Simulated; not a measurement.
# S, r2SCAN: a self-consistent calculation at fixed positions

Program: an electronic-structure code (development build), plane waves with its own PAW datasets. The system is an isolated atom, molecule or cluster in a periodic box.

## Input

Lengths are in Å, energies in eV and positions fractional. Keys for the starting density, mixing and convergence are left out.

```yaml
crystal:
  lattice:
    - [9.765388, 0.0, 0.0]
    - [0.0, 10.989405, 0.0]
    - [0.0, 0.0, 11.396543]
  atoms:
    - { symbol: S, position: [0.596367, 0.800375, 0.90729] }
kpoints:
  mp_grid: { grid: [1, 1, 1], shift: [0.0, 0.0, 0.0] }
magnetization:
  spin_polarized: false
scf:
  occupations: { method: cold, width: 0.0243 }
  lower_state_search: "off"
hamiltonian:
  pseudopotentials: { kind: paw }
  xc: r2scan
basis:
  ecutwfc: 500
```

## Result

- Free energy: -901.3433 eV per cell, -901.3433 eV per atom (its zero depends on the PAW datasets)
- Energy extrapolated to zero smearing: -901.3374 eV per cell
- Valence electrons: 6
- k-points at the start of the run: 1
- Spin: not polarised

Electrons near each atom are the smooth valence density's integral over a sphere (radii in Å: S 1.32). The spheres may overlap, only waves up to 11 Å⁻¹ are summed, and the values aren't ionic charges.

| Atom | Electrons |
|---|---|
| S 1 | 4.69 |

Long-wave Fourier components of the smooth valence density, as its integral over the cell times exp(-iG·r), in electrons:

| h k l | d, Å | Re | Im |
|---|---|---|---|
| 0 0 1 | 11.396 | 4.70 | 3.10 |
| 0 1 0 | 10.989 | 1.74 | 5.32 |
| 1 0 0 | 9.765 | -4.52 | 3.13 |
| 0 1 1 | 7.911 | -1.38 | 5.07 |
| 0 1 -1 | 7.911 | 4.11 | 3.27 |
| 1 0 1 | 7.415 | -5.16 | 0.12 |
| 1 0 -1 | 7.415 | -1.93 | 4.79 |
| 1 1 0 | 7.300 | -4.09 | -3.11 |
| 1 -1 0 | 7.300 | 1.46 | 4.92 |
| 1 1 1 | 6.147 | -1.61 | -4.55 |
| 1 1 -1 | 6.147 | -4.82 | -0.32 |
| 1 -1 1 | 6.147 | -1.40 | 4.62 |
| 1 -1 -1 | 6.147 | 3.69 | 3.11 |
| 0 0 2 | 5.698 | 1.84 | 4.28 |

This state isn't known to be the ground state.
